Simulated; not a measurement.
# S8Cu4Cd2Ge2, a composed functional: a self-consistent calculation at fixed positions

Program: an electronic-structure code (development build), plane waves with its own PAW datasets. The cell is strained, with displaced atoms. It was generated, and needn't be a real material.

## Input

Lengths are in Å, energies in eV and positions fractional. Keys for the starting density, mixing and convergence are left out.

```yaml
crystal:
  lattice:
    - [7.945002, -0.119621, 0.027405]
    - [-0.101939, 6.70879, -0.006828]
    - [0.022442, -0.006561, 6.240157]
  atoms:
    - { symbol: S, position: [0.234651, 0.340156, 0.351307] }
    - { symbol: S, position: [0.265538, 0.615219, 0.831586] }
    - { symbol: S, position: [0.738536, 0.360683, 0.366704] }
    - { symbol: S, position: [0.783855, 0.680118, 0.893657] }
    - { symbol: S, position: [0.042404, 0.190638, 0.829012] }
    - { symbol: S, position: [0.485067, 0.830422, 0.337235] }
    - { symbol: Cu, position: [0.274109, 0.359736, 0.010175] }
    - { symbol: Cu, position: [0.241293, 0.676007, 0.499591] }
    - { symbol: Cu, position: [0.751061, 0.320305, 0.027224] }
    - { symbol: Cu, position: [0.752588, 0.685542, 0.493364] }
    - { symbol: S, position: [0.015742, 0.820594, 0.388982] }
    - { symbol: S, position: [0.505757, 0.125211, 0.873499] }
    - { symbol: Cd, position: [0.025337, 0.831037, 0.99795] }
    - { symbol: Cd, position: [0.520368, 0.194712, 0.522013] }
    - { symbol: Ge, position: [0.007915, 0.211215, 0.476279] }
    - { symbol: Ge, position: [0.503104, 0.833556, 0.947838] }
kpoints:
  mp_grid: { grid: [3, 3, 3], shift: [0.5, 0.0, 0.5] }
magnetization:
  spin_polarized: false
scf:
  occupations: { method: fermi_dirac }
  lower_state_search: "off"
hamiltonian:
  pseudopotentials: { kind: paw }
  xc: { exchange: { rpw86: 0.34, rpbe: 0.66 }, correlation: lda }
basis:
  ecutwfc: 420
```

## Result

- Free energy: -59442.5703 eV per cell, -3715.1606 eV per atom (its zero depends on the PAW datasets)
- Energy extrapolated to zero smearing: -59442.5440 eV per cell
- Valence electrons: 192
- k-points at the start of the run: 14
- Spin: not polarised

Electrons near each atom are the smooth valence density's integral over a sphere (radii in Å: S 1.32, Cu 1.40, Cd 1.40, Ge 1.40). The spheres may overlap, only waves up to 11 Å⁻¹ are summed, and the values aren't ionic charges.

| Atom | Electrons |
|---|---|
| S 1 | 5.64 |
| S 2 | 5.66 |
| S 3 | 5.63 |
| S 4 | 5.48 |
| S 5 | 5.42 |
| S 6 | 5.36 |
| Cu 7 | 18.94 |
| Cu 8 | 18.90 |
| Cu 9 | 18.46 |
| Cu 10 | 18.44 |
| S 11 | 5.47 |
| S 12 | 5.79 |
| Cd 13 | 18.93 |
| Cd 14 | 19.01 |
| Ge 15 | 13.07 |
| Ge 16 | 13.14 |

Long-wave Fourier components of the smooth valence density, as the integral over the cell of the density times exp(-iG·r), in electrons:

| h k l | d, Å | Re | Im |
|---|---|---|---|
| 1 0 0 | 7.942 | -0.81 | -3.02 |
| 0 1 0 | 6.707 | -11.4 | 0.55 |
| 0 0 1 | 6.240 | -1.16 | 0.07 |
| 1 -1 0 | 5.202 | -5.50 | -7.50 |
| 1 1 0 | 5.049 | 2.45 | 15.5 |
| 1 0 1 | 4.923 | 8.41 | -8.73 |
| 1 0 -1 | 4.890 | 1.93 | 2.77 |
| 0 1 -1 | 4.573 | 6.50 | -13.1 |
| 0 1 1 | 4.564 | -2.31 | -3.11 |
| 1 -1 1 | 4.008 | 2.27 | -1.04 |
| 1 -1 -1 | 3.984 | 6.48 | 1.77 |
| 2 0 0 | 3.971 | -12.3 | -7.75 |
| 1 1 1 | 3.931 | 3.19 | -1.88 |
| 1 1 -1 | 3.919 | 9.16 | 7.17 |

This state isn't known to be the ground state.
